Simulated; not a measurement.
# Ba2YCu3O7, PBE: a self-consistent calculation at fixed positions

Program: an electronic-structure code (development build), plane waves with its own PAW datasets. The cell is strained, with displaced atoms. It was generated, and needn't be a real material.

## Input

Lengths are in Å, energies in eV and positions fractional. Keys for the starting density, mixing and convergence are left out.

```yaml
crystal:
  lattice:
    - [3.752015, -0.053036, 0.026931]
    - [-0.053975, 3.924169, 0.028619]
    - [0.082161, 0.085791, 11.559246]
  atoms:
    - { symbol: Ba, position: [0.485246, 0.491894, 0.187054] }
    - { symbol: Ba, position: [0.505387, 0.495069, 0.81231] }
    - { symbol: "Y", position: [0.481708, 0.488609, 0.50322] }
    - { symbol: Cu, position: [0.009558, 0.001915, 0.002484] }
    - { symbol: Cu, position: [0.983683, 0.981135, 0.354229] }
    - { symbol: Cu, position: [0.988926, 0.012919, 0.643739] }
    - { symbol: O, position: [0.014159, 0.992169, 0.162217] }
    - { symbol: O, position: [0.009059, 0.998998, 0.843897] }
    - { symbol: O, position: [0.489669, 0.003759, 0.37572] }
    - { symbol: O, position: [0.50491, 0.998382, 0.620236] }
    - { symbol: O, position: [0.983196, 0.491746, 0.377233] }
    - { symbol: O, position: [0.991656, 0.508499, 0.62216] }
    - { symbol: O, position: [0.993317, 0.506311, 0.999414] }
kpoints:
  mp_grid: { grid: [5, 5, 2], shift: [0.0, 0.5, 0.5] }
magnetization:
  spin_polarized: false
scf:
  occupations: { method: fermi_dirac }
  lower_state_search: "off"
hamiltonian:
  pseudopotentials: { kind: paw }
  xc: pbe
basis:
  ecutwfc: 420
```

## Result

- Free energy: -39601.3420 eV per cell, -3046.2571 eV per atom (its zero depends on the PAW datasets)
- Energy extrapolated to zero smearing: -39601.2700 eV per cell
- Valence electrons: 130
- k-points at the start of the run: 25
- Spin: not polarised

Electrons near each atom are the smooth valence density's integral over a sphere (radii in Å: Ba 1.40, Y 1.40, Cu 1.40, O 0.95). The spheres may overlap, only waves up to 11 Å⁻¹ are summed, and the values aren't ionic charges.

| Atom | Electrons |
|---|---|
| Ba 1 | 7.42 |
| Ba 2 | 7.42 |
| Y 3 | 9.02 |
| Cu 4 | 19.37 |
| Cu 5 | 19.26 |
| Cu 6 | 19.27 |
| O 7 | 5.65 |
| O 8 | 5.63 |
| O 9 | 5.69 |
| O 10 | 5.72 |
| O 11 | 5.69 |
| O 12 | 5.71 |
| O 13 | 5.59 |

Long-wave Fourier components of the smooth valence density, as its integral over the cell times exp(-iG·r), in electrons:

| h k l | d, Å | Re | Im |
|---|---|---|---|
| 0 0 1 | 11.557 | -12.2 | -0.44 |
| 0 0 2 | 5.779 | 8.86 | -0.80 |
| 0 1 0 | 3.923 | 35.6 | -0.08 |
| 0 0 3 | 3.853 | 37.3 | 1.11 |
| 1 0 0 | 3.751 | 45.9 | 0.82 |
| 0 1 1 | 3.732 | 1.76 | -0.46 |
| 0 1 -1 | 3.698 | -2.40 | 0.82 |
| 1 0 1 | 3.583 | 9.21 | -3.01 |
| 1 0 -1 | 3.552 | 10.0 | -2.12 |
| 0 1 2 | 3.268 | -3.32 | -0.70 |
| 0 1 -2 | 3.223 | 0.91 | -0.22 |
| 1 0 2 | 3.167 | 7.26 | -1.68 |
| 1 0 -2 | 3.125 | 8.73 | -1.29 |
| 0 0 4 | 2.889 | -24.7 | -1.93 |

This state isn't known to be the ground state.
